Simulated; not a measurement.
# Sc16Sb16, PBEsol: a self-consistent calculation at fixed positions

Program: an electronic-structure code (development build), plane waves with its own PAW datasets. The cell is a slab in vacuum. It was generated, and needn't be a real material.

## Input

Lengths are in Å, energies in eV and positions fractional. Keys for the starting density, mixing and convergence are left out.

```yaml
crystal:
  lattice:
    - [3.889594, 0.0, 0.0]
    - [1.785953, 3.594836, 0.0]
    - [0.0, 0.0, 65.635045]
  atoms:
    - { symbol: Sc, position: [0.564879, 0.530463, 0.008369] }
    - { symbol: Sc, position: [0.851863, 0.904481, 0.064807] }
    - { symbol: Sc, position: [0.215208, 0.164671, 0.115523] }
    - { symbol: Sc, position: [0.518228, 0.412759, 0.166946] }
    - { symbol: Sc, position: [0.961399, 0.727279, 0.216576] }
    - { symbol: Sc, position: [0.343593, 0.91295, 0.268648] }
    - { symbol: Sc, position: [0.625386, 0.297744, 0.322539] }
    - { symbol: Sc, position: [0.970412, 0.571674, 0.370844] }
    - { symbol: Sc, position: [0.286204, 0.814019, 0.424498] }
    - { symbol: Sc, position: [0.635603, 0.195155, 0.477573] }
    - { symbol: Sc, position: [0.925591, 0.445232, 0.528974] }
    - { symbol: Sc, position: [0.370969, 0.621129, 0.578027] }
    - { symbol: Sc, position: [0.668061, 0.06763, 0.630838] }
    - { symbol: Sc, position: [0.021524, 0.270103, 0.684186] }
    - { symbol: Sc, position: [0.401063, 0.549498, 0.734769] }
    - { symbol: Sc, position: [0.647937, 0.80445, 0.78904] }
    - { symbol: Sb, position: [0.260684, 0.279715, 0.037063] }
    - { symbol: Sb, position: [0.51187, 0.534245, 0.088316] }
    - { symbol: Sb, position: [0.846834, 0.8065, 0.141599] }
    - { symbol: Sb, position: [0.243383, 0.082647, 0.192644] }
    - { symbol: Sb, position: [0.628514, 0.393684, 0.247224] }
    - { symbol: Sb, position: [0.931941, 0.644035, 0.293266] }
    - { symbol: Sb, position: [0.314299, 0.916968, 0.346685] }
    - { symbol: Sb, position: [0.6076, 0.26772, 0.400085] }
    - { symbol: Sb, position: [0.998324, 0.567992, 0.450317] }
    - { symbol: Sb, position: [0.355996, 0.707186, 0.504672] }
    - { symbol: Sb, position: [0.648407, 0.107573, 0.555653] }
    - { symbol: Sb, position: [0.048177, 0.288764, 0.607608] }
    - { symbol: Sb, position: [0.294875, 0.700814, 0.657688] }
    - { symbol: Sb, position: [0.625047, 0.985214, 0.713287] }
    - { symbol: Sb, position: [0.055834, 0.20935, 0.765602] }
    - { symbol: Sb, position: [0.314687, 0.501435, 0.815005] }
kpoints:
  mp_grid: { grid: [5, 5, 1], shift: [0.0, 0.5, 0.0] }
magnetization:
  spin_polarized: false
scf:
  occupations: { method: fermi_dirac }
  lower_state_search: "off"
hamiltonian:
  pseudopotentials: { kind: paw }
  xc: pbesol
basis:
  ecutwfc: 420
```

## Result

- Free energy: -136331.2212 eV per cell, -4260.3507 eV per atom (its zero depends on the PAW datasets)
- Energy extrapolated to zero smearing: -136331.0031 eV per cell
- Valence electrons: 416
- k-points at the start of the run: 13
- Spin: not polarised

Electrons near each atom are the smooth valence density's integral over a sphere (radii in Å: Sc 1.40, Sb 1.40). The spheres may overlap, only waves up to 11 Å⁻¹ are summed, and the values aren't ionic charges.

| Atom | Electrons |
|---|---|
| Sc 1 | 9.36 |
| Sc 2 | 9.62 |
| Sc 3 | 9.54 |
| Sc 4 | 9.63 |
| Sc 5 | 9.55 |
| Sc 6 | 9.93 |
| Sc 7 | 9.55 |
| Sc 8 | 9.55 |
| Sc 9 | 9.78 |
| Sc 10 | 9.56 |
| Sc 11 | 9.69 |
| Sc 12 | 9.72 |
| Sc 13 | 9.72 |
| Sc 14 | 9.52 |
| Sc 15 | 9.69 |
| Sc 16 | 9.73 |
| Sb 17 | 13.30 |
| Sb 18 | 13.40 |
| Sb 19 | 13.37 |
| Sb 20 | 13.45 |
| Sb 21 | 13.44 |
| Sb 22 | 13.34 |
| Sb 23 | 13.45 |
| Sb 24 | 13.35 |
| Sb 25 | 13.40 |
| Sb 26 | 13.44 |
| Sb 27 | 13.51 |
| Sb 28 | 13.41 |
| Sb 29 | 13.35 |
| Sb 30 | 13.46 |
| Sb 31 | 13.31 |
| Sb 32 | 13.07 |

Long-wave Fourier components of the smooth valence density, as the integral over the cell of the density times exp(-iG·r), in electrons:

| h k l | d, Å | Re | Im |
|---|---|---|---|
| 0 0 1 | 65.635 | -69.7 | -42.3 |
| 0 0 2 | 32.818 | -34.2 | -60.7 |
| 0 0 3 | 21.878 | 0.29 | -50.1 |
| 0 0 4 | 16.409 | 18.2 | -30.5 |
| 0 0 5 | 13.127 | 14.0 | -4.79 |
| 0 0 6 | 10.939 | -2.86 | 2.03 |
| 0 0 7 | 9.376 | -9.09 | -4.70 |
| 0 0 8 | 8.204 | -7.84 | -18.1 |
| 0 0 9 | 7.293 | -0.71 | -14.7 |
| 0 0 10 | 6.564 | 5.00 | -8.64 |
| 0 0 11 | 5.967 | 15.2 | 7.15 |
| 0 0 12 | 5.470 | 0.12 | -3.64 |
| 0 0 13 | 5.049 | -14.8 | -8.78 |
| 0 0 14 | 4.688 | 6.09 | -1.39 |

This state isn't known to be the ground state.
